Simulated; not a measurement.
# Mo2, HSE06: a self-consistent calculation at fixed positions

Program: an electronic-structure code (development build), plane waves with its own PAW datasets. The cell is a known structure type with other elements put in, at an estimated volume. It was generated, and needn't be a real material.

## Input

Lengths are in Å, energies in eV and positions fractional. Keys for the starting density, mixing and convergence are left out.

```yaml
crystal:
  lattice:
    - [1.42177472, 2.46258496, 0.0]
    - [-1.42177472, 2.46258496, 0.0]
    - [0.0, 0.0, 4.45889153]
  atoms:
    - { symbol: Mo, position: [0.33333, 0.33334, 0.75], spin: 2.0 }
    - { symbol: Mo, position: [0.66666, 0.66667, 0.25], spin: 2.0 }
kpoints:
  mp_grid: { grid: [4, 4, 2], shift: [0, 0, 0] }
magnetization:
  spin_polarized: true
scf:
  occupations: { method: fermi_dirac }
hamiltonian:
  pseudopotentials: { kind: paw }
  xc: hse06
basis:
  ecutwfc: 420
```

## Result

The hybrid ran on the mesh above. Its free energy and density were then corrected to a 7×7×4 mesh, by adding the change that a PBE run showed between the two meshes.

- Free energy: -9914.6176 eV per cell, -4957.3088 eV per atom (its zero depends on the PAW datasets)
- Valence electrons: 28
- k-points at the start of the run: 8
- Spin: collinear, with every site's spin moment under 0.01 μB

Electrons near each atom are the smooth valence density's integral over a sphere (radii in Å: Mo 1.40). The spheres may overlap, only waves up to 11 Å⁻¹ are summed, and the values aren't ionic charges.

| Atom | Electrons |
|---|---|
| Mo 1 | 12.88 |
| Mo 2 | 12.88 |

Long-wave Fourier components of the smooth valence density, as its integral over the cell times exp(-iG·r), in electrons:

| h k l | d, Å | Re | Im |
|---|---|---|---|
| 1 0 0 | 2.463 | -6.06 | 0.00 |
| 0 1 0 | 2.463 | -6.06 | 0.00 |
| 1 1 0 | 2.463 | -6.06 | 0.00 |
| 0 0 2 | 2.229 | -10.3 | 0.00 |
| 1 0 1 | 2.156 | 8.47 | 0.00 |
| 1 0 -1 | 2.156 | -8.47 | 0.00 |
| 0 1 1 | 2.156 | 8.47 | 0.00 |
| 0 1 -1 | 2.156 | -8.47 | 0.00 |
| 1 1 1 | 2.156 | -8.47 | 0.00 |
| 1 1 -1 | 2.156 | 8.47 | 0.00 |
| 1 0 2 | 1.653 | 2.91 | 0.00 |
| 1 0 -2 | 1.653 | 2.91 | 0.00 |
| 0 1 2 | 1.653 | 2.91 | 0.00 |
| 0 1 -2 | 1.653 | 2.91 | 0.00 |

This state isn't known to be the ground state.
